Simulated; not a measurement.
# O8W2Re2, BLYP: a self-consistent calculation at fixed positions

Program: an electronic-structure code (development build), plane waves with its own PAW datasets. The cell is a known structure type with other elements put in, at an estimated volume. It was generated, and needn't be a real material.

## Input

Lengths are in Å, energies in eV and positions fractional. Keys for the starting density, mixing and convergence are left out.

```yaml
crystal:
  lattice:
    - [4.73150459, 2.88350322, 0.0]
    - [4.73150459, -2.88350322, 0.0]
    - [0.16212505, 0.0, -4.66587969]
  atoms:
    - { symbol: O, position: [0.1249, 0.1249, 0.218] }
    - { symbol: O, position: [0.8751, 0.8751, 0.782] }
    - { symbol: W, position: [0.253, 0.253, 0.495] }
    - { symbol: W, position: [0.747, 0.747, 0.505] }
    - { symbol: O, position: [0.3786, 0.918, 0.7067] }
    - { symbol: O, position: [0.082, 0.6214, 0.2933] }
    - { symbol: O, position: [0.6214, 0.082, 0.2933] }
    - { symbol: O, position: [0.918, 0.3786, 0.7067] }
    - { symbol: O, position: [0.4104, 0.4104, 0.755] }
    - { symbol: O, position: [0.5896, 0.5896, 0.245] }
    - { symbol: Re, position: [0.7737, 0.2263, 0.0] }
    - { symbol: Re, position: [0.2263, 0.7737, 0.0] }
kpoints:
  mp_grid: { grid: [4, 4, 4], shift: [0.5, 0.5, 0.5] }
magnetization:
  spin_polarized: false
scf:
  occupations: { method: fermi_dirac }
  lower_state_search: "off"
hamiltonian:
  pseudopotentials: { kind: paw }
  xc: blyp
basis:
  ecutwfc: 420
```

## Result

- Free energy: -47156.5033 eV per cell, -3929.7086 eV per atom (its zero depends on the PAW datasets)
- Energy extrapolated to zero smearing: -47156.3942 eV per cell
- Valence electrons: 106
- k-points at the start of the run: 20
- Spin: not polarised

Electrons near each atom are the smooth valence density's integral over a sphere (radii in Å: O 0.95, W 1.40, Re 1.40). The spheres may overlap, only waves up to 11 Å⁻¹ are summed, and the values aren't ionic charges.

| Atom | Electrons |
|---|---|
| O 1 | 5.92 |
| O 2 | 5.92 |
| W 3 | 13.68 |
| W 4 | 13.68 |
| O 5 | 5.93 |
| O 6 | 5.93 |
| O 7 | 5.93 |
| O 8 | 5.93 |
| O 9 | 5.77 |
| O 10 | 5.77 |
| Re 11 | 14.20 |
| Re 12 | 14.20 |

Long-wave Fourier components of the smooth valence density, as its integral over the cell times exp(-iG·r), in electrons:

| h k l | d, Å | Re | Im |
|---|---|---|---|
| 0 1 0 | 4.924 | 3.16 | 0.00 |
| 1 0 0 | 4.924 | 3.16 | 0.00 |
| 1 1 0 | 4.729 | 0.55 | 0.00 |
| 0 0 1 | 4.666 | -1.21 | 0.00 |
| 0 1 1 | 3.418 | 3.68 | 0.00 |
| 1 0 1 | 3.418 | 3.68 | 0.00 |
| 1 1 1 | 3.381 | 35.7 | 0.00 |
| 0 1 -1 | 3.357 | 3.95 | 0.00 |
| 1 0 -1 | 3.357 | 3.95 | 0.00 |
| 1 1 -1 | 3.265 | 35.2 | 0.00 |
| 1 -1 0 | 2.884 | -0.49 | 0.00 |
| 1 2 0 | 2.766 | -3.92 | 0.00 |
| 2 1 0 | 2.766 | -3.92 | 0.00 |
| 0 2 0 | 2.462 | -16.0 | 0.00 |

This state isn't known to be the ground state.
